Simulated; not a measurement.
# Tl4Ag6, a composed functional: a self-consistent calculation at fixed positions

Program: an electronic-structure code (development build), plane waves with its own PAW datasets. The cell is a known structure type with other elements put in, then strained and with its atoms displaced. It was generated, and needn't be a real material.

## Input

Lengths are in Å, energies in eV and positions fractional. Keys for the starting density, mixing and convergence are left out.

```yaml
crystal:
  lattice:
    - [-0.003032, 5.797403, -0.064647]
    - [2.864924, -2.957157, 5.219366]
    - [4.829238, 0.054426, -5.260329]
  atoms:
    - { symbol: Tl, position: [0.409019, 0.159504, 0.132858] }
    - { symbol: Tl, position: [0.742066, 0.151323, 0.624486] }
    - { symbol: Tl, position: [0.835424, 0.001138, 0.008254] }
    - { symbol: Tl, position: [0.173684, 0.996935, 0.515418] }
    - { symbol: Ag, position: [0.077067, 0.429893, 0.468672] }
    - { symbol: Ag, position: [0.357139, 0.41989, 0.990014] }
    - { symbol: Ag, position: [0.511441, 0.765688, 0.303873] }
    - { symbol: Ag, position: [0.275295, 0.784304, 0.815083] }
    - { symbol: Ag, position: [0.921431, 0.567035, 0.090289] }
    - { symbol: Ag, position: [0.64401, 0.552905, 0.583784] }
kpoints:
  mp_grid: { grid: [4, 3, 3], shift: [0.5, 0.0, 0.0] }
magnetization:
  spin_polarized: false
scf:
  occupations: { method: methfessel_paxton, width: 0.0114 }
  lower_state_search: "off"
hamiltonian:
  pseudopotentials: { kind: paw }
  xc: { exchange: slater, correlation: lyp }
basis:
  ecutwfc: 420
```

## Result

- Free energy: -88549.5929 eV per cell, -8854.9593 eV per atom (its zero depends on the PAW datasets)
- Energy extrapolated to zero smearing: -88549.5928 eV per cell
- Valence electrons: 166
- k-points at the start of the run: 18
- Spin: not polarised

Electrons near each atom are the smooth valence density's integral over a sphere (radii in Å: Tl 1.40, Ag 1.40). The spheres may overlap, only waves up to 11 Å⁻¹ are summed, and the values aren't ionic charges.

| Atom | Electrons |
|---|---|
| Tl 1 | 11.46 |
| Tl 2 | 11.39 |
| Tl 3 | 11.25 |
| Tl 4 | 11.25 |
| Ag 5 | 18.05 |
| Ag 6 | 18.18 |
| Ag 7 | 18.05 |
| Ag 8 | 18.01 |
| Ag 9 | 17.87 |
| Ag 10 | 17.86 |

Long-wave Fourier components of the smooth valence density, as its integral over the cell times exp(-iG·r), in electrons:

| h k l | d, Å | Re | Im |
|---|---|---|---|
| 0 0 1 | 6.770 | 0.67 | -3.26 |
| 0 1 0 | 5.617 | -22.6 | 12.7 |
| 0 1 -1 | 5.213 | 1.18 | -3.72 |
| 1 -1 0 | 5.184 | -6.62 | 7.89 |
| 1 0 0 | 5.118 | -9.45 | -10.3 |
| 1 -1 1 | 4.465 | 10.2 | -13.2 |
| 1 0 -1 | 4.380 | -6.74 | -12.1 |
| 1 0 1 | 3.839 | -0.10 | -6.85 |
| 1 -1 -1 | 3.838 | -1.77 | -3.45 |
| 0 1 1 | 3.773 | 1.45 | 4.68 |
| 0 1 -2 | 3.419 | -3.89 | -34.9 |
| 0 0 2 | 3.385 | 33.3 | -16.6 |
| 1 -2 1 | 3.230 | -5.64 | 4.73 |
| 1 -2 0 | 3.168 | -4.42 | 11.9 |

This state isn't known to be the ground state.
